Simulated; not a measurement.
# EuTl2Al9, PBE: a self-consistent calculation at fixed positions

Program: an electronic-structure code (development build), plane waves with its own PAW datasets. The cell is disordered. It was generated, and needn't be a real material.

## Input

Lengths are in Å, energies in eV and positions fractional. Keys for the starting density, mixing and convergence are left out.

```yaml
crystal:
  lattice:
    - [6.440884, -0.011567, -0.910216]
    - [-0.068207, 5.912132, -0.280368]
    - [0.152706, -1.036394, 7.503952]
  atoms:
    - { symbol: Eu, position: [0.629887, 0.113908, 0.038645] }
    - { symbol: Tl, position: [0.197818, 0.932627, 0.195162] }
    - { symbol: Tl, position: [0.808861, 0.64855, 0.187556] }
    - { symbol: Al, position: [0.497444, 0.130884, 0.490951] }
    - { symbol: Al, position: [0.095988, 0.326886, 0.032071] }
    - { symbol: Al, position: [0.410209, 0.531259, 0.288697] }
    - { symbol: Al, position: [0.237516, 0.069619, 0.736745] }
    - { symbol: Al, position: [0.215197, 0.45385, 0.575032] }
    - { symbol: Al, position: [0.895271, 0.000901, 0.499574] }
    - { symbol: Al, position: [0.540276, 0.761386, 0.6555] }
    - { symbol: Al, position: [0.800208, 0.45015, 0.504789] }
    - { symbol: Al, position: [0.376184, 0.605933, 0.927652] }
kpoints:
  mp_grid: { grid: [3, 3, 3], shift: [0.5, 0.0, 0.5] }
magnetization:
  spin_polarized: false
scf:
  occupations: { method: fermi_dirac }
  lower_state_search: "off"
hamiltonian:
  pseudopotentials: { kind: paw }
  xc: pbe
basis:
  ecutwfc: 420
```

## Result

- Free energy: -36483.2135 eV per cell, -3040.2678 eV per atom (its zero depends on the PAW datasets)
- Energy extrapolated to zero smearing: -36482.7036 eV per cell
- Valence electrons: 70
- k-points at the start of the run: 14
- Spin: not polarised

Electrons near each atom are the smooth valence density's integral over a sphere (radii in Å: Eu 1.40, Tl 1.40, Al 1.40). The spheres may overlap, only waves up to 11 Å⁻¹ are summed, and the values aren't ionic charges.

| Atom | Electrons |
|---|---|
| Eu 1 | 14.73 |
| Tl 2 | 11.37 |
| Tl 3 | 11.42 |
| Al 4 | 2.06 |
| Al 5 | 1.95 |
| Al 6 | 2.00 |
| Al 7 | 2.00 |
| Al 8 | 2.02 |
| Al 9 | 1.91 |
| Al 10 | 2.06 |
| Al 11 | 2.00 |
| Al 12 | 1.97 |

Long-wave Fourier components of the smooth valence density, as its integral over the cell times exp(-iG·r), in electrons:

| h k l | d, Å | Re | Im |
|---|---|---|---|
| 0 0 1 | 7.392 | 16.3 | -21.6 |
| 1 0 0 | 6.456 | -5.17 | 6.24 |
| 0 1 0 | 5.816 | 11.1 | 2.17 |
| 1 0 -1 | 5.185 | -8.98 | 11.5 |
| 0 1 -1 | 5.050 | 0.73 | 0.33 |
| 1 0 1 | 4.594 | -1.90 | 2.35 |
| 1 -1 0 | 4.385 | -6.55 | -12.2 |
| 1 1 0 | 4.260 | -3.20 | 2.11 |
| 0 1 1 | 4.207 | 16.2 | -6.65 |
| 1 1 -1 | 4.094 | 2.17 | 6.37 |
| 1 -1 1 | 3.870 | -24.0 | -3.91 |
| 0 0 2 | 3.696 | 0.43 | -17.5 |
| 1 -1 -1 | 3.680 | 4.97 | -2.59 |
| 0 1 -2 | 3.421 | 1.30 | -9.36 |

This state isn't known to be the ground state.
